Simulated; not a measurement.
# LiRh2Si2, r2SCANh: a self-consistent calculation at fixed positions

Program: an electronic-structure code (development build), plane waves with its own PAW datasets. The cell is a known structure type with other elements put in, at an estimated volume. It was generated, and needn't be a real material.

## Input

Lengths are in Å, energies in eV and positions fractional. Keys for the starting density, mixing and convergence are left out.

```yaml
crystal:
  lattice:
    - [0.0, 3.73946113, 0.0]
    - [3.73946113, 0.0, 0.0]
    - [1.86973007, 1.86973007, -4.58081647]
  atoms:
    - { symbol: Li, position: [0.0, 0.0, 0.0] }
    - { symbol: Rh, position: [0.75, 0.25, 0.5] }
    - { symbol: Rh, position: [0.25, 0.75, 0.5] }
    - { symbol: Si, position: [0.375, 0.375, 0.25] }
    - { symbol: Si, position: [0.625, 0.625, 0.75] }
kpoints:
  mp_grid: { grid: [3, 3, 3], shift: [0, 0, 0] }
magnetization:
  spin_polarized: false
scf:
  occupations: { method: fermi_dirac }
hamiltonian:
  pseudopotentials: { kind: paw }
  xc: r2scanh
basis:
  ecutwfc: 500
```

## Result

The hybrid ran on the mesh above. Its free energy and density were then corrected to a 5×5×4 mesh, by adding the change that an r2SCAN run showed between the two meshes.

- Free energy: -14314.8263 eV per cell, -2862.9653 eV per atom (its zero depends on the PAW datasets)
- Valence electrons: 45
- k-points at the start of the run: 6
- Spin: not polarised

Electrons near each atom are the smooth valence density's integral over a sphere (radii in Å: Li 1.40, Rh 1.40, Si 1.40). The spheres may overlap, only waves up to 11 Å⁻¹ are summed, and the values aren't ionic charges.

| Atom | Electrons |
|---|---|
| Li 1 | 2.81 |
| Rh 2 | 17.26 |
| Rh 3 | 17.26 |
| Si 4 | 4.78 |
| Si 5 | 4.78 |

Long-wave Fourier components of the smooth valence density, as its integral over the cell times exp(-iG·r), in electrons:

| h k l | d, Å | Re | Im |
|---|---|---|---|
| 0 0 1 | 4.581 | -25.4 | 0.00 |
| 0 1 0 | 3.462 | -0.18 | 0.00 |
| 0 1 1 | 3.462 | -0.18 | 0.00 |
| 1 0 0 | 3.462 | -0.18 | 0.00 |
| 1 0 1 | 3.462 | -0.18 | 0.00 |
| 1 1 1 | 2.644 | -16.0 | 0.00 |
| 1 -1 0 | 2.644 | -15.9 | 0.00 |
| 0 1 -1 | 2.365 | 2.24 | 0.00 |
| 1 0 -1 | 2.365 | 2.24 | 0.00 |
| 0 1 2 | 2.365 | 2.24 | 0.00 |
| 1 0 2 | 2.365 | 2.24 | 0.00 |
| 0 0 2 | 2.290 | 17.1 | 0.00 |
| 1 1 0 | 2.290 | 17.7 | 0.00 |
| 1 1 2 | 2.290 | 17.7 | 0.00 |

This state isn't known to be the ground state.
